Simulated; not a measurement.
# O4Ni2H2, LDA: a self-consistent calculation at fixed positions

Program: an electronic-structure code (development build), plane waves with its own PAW datasets. The cell is a known structure type with other elements put in, at an estimated volume. It was generated, and needn't be a real material.

## Input

Lengths are in Å, energies in eV and positions fractional. Keys for the starting density, mixing and convergence are left out.

```yaml
crystal:
  lattice:
    - [3.03332535, 0.0, 0.0]
    - [1.51666218, -6.15528658, 0.0]
    - [0.0, 0.0, -3.81135385]
  atoms:
    - { symbol: O, position: [0.074, 0.852, 0.718] }
    - { symbol: O, position: [0.926, 0.148, 0.218] }
    - { symbol: O, position: [0.294, 0.412, 0.736] }
    - { symbol: O, position: [0.706, 0.588, 0.236] }
    - { symbol: Ni, position: [0.678, 0.644, 0.75] }
    - { symbol: Ni, position: [0.322, 0.356, 0.25] }
    - { symbol: H, position: [0.523, 0.954, 0.542] }
    - { symbol: H, position: [0.477, 0.046, 0.042] }
kpoints:
  mp_grid: { grid: [6, 3, 5], shift: [0.0, 0.0, 0.0] }
magnetization:
  spin_polarized: false
scf:
  occupations: { method: tetrahedron }
  lower_state_search: "off"
hamiltonian:
  pseudopotentials: { kind: paw }
  xc: lda
basis:
  ecutwfc: 420
```

## Result

- Free energy: -13788.9221 eV per cell, -1723.6153 eV per atom (its zero depends on the PAW datasets)
- Valence electrons: 62
- k-points at the start of the run: 30
- Spin: not polarised

Electrons near each atom are the smooth valence density's integral over a sphere (radii in Å: O 0.95, Ni 1.38, H 0.66). The spheres may overlap, only waves up to 11 Å⁻¹ are summed, and the values aren't ionic charges.

| Atom | Electrons |
|---|---|
| O 1 | 5.43 |
| O 2 | 5.43 |
| O 3 | 5.55 |
| O 4 | 5.55 |
| Ni 5 | 18.14 |
| Ni 6 | 18.14 |
| H 7 | 0.37 |
| H 8 | 0.37 |

Long-wave Fourier components of the smooth valence density, as its integral over the cell times exp(-iG·r), in electrons:

| h k l | d, Å | Re | Im |
|---|---|---|---|
| 0 1 0 | 6.155 | -21.7 | 0.00 |
| 0 1 1 | 3.240 | -24.3 | -1.33 |
| 0 1 -1 | 3.240 | 24.3 | -1.33 |
| 0 2 0 | 3.078 | -4.20 | 0.00 |
| 1 1 0 | 2.945 | -7.06 | 0.00 |
| 1 0 0 | 2.945 | -7.06 | 0.00 |
| 1 2 0 | 2.439 | 29.6 | 0.00 |
| 1 -1 0 | 2.439 | 29.6 | 0.00 |
| 0 2 1 | 2.394 | 9.74 | -2.31 |
| 0 2 -1 | 2.394 | -9.74 | -2.31 |
| 1 1 1 | 2.330 | 11.2 | -1.13 |
| 1 1 -1 | 2.330 | -11.2 | -1.13 |
| 1 0 1 | 2.330 | -11.2 | 1.13 |
| 1 0 -1 | 2.330 | 11.2 | 1.13 |

This state isn't known to be the ground state.
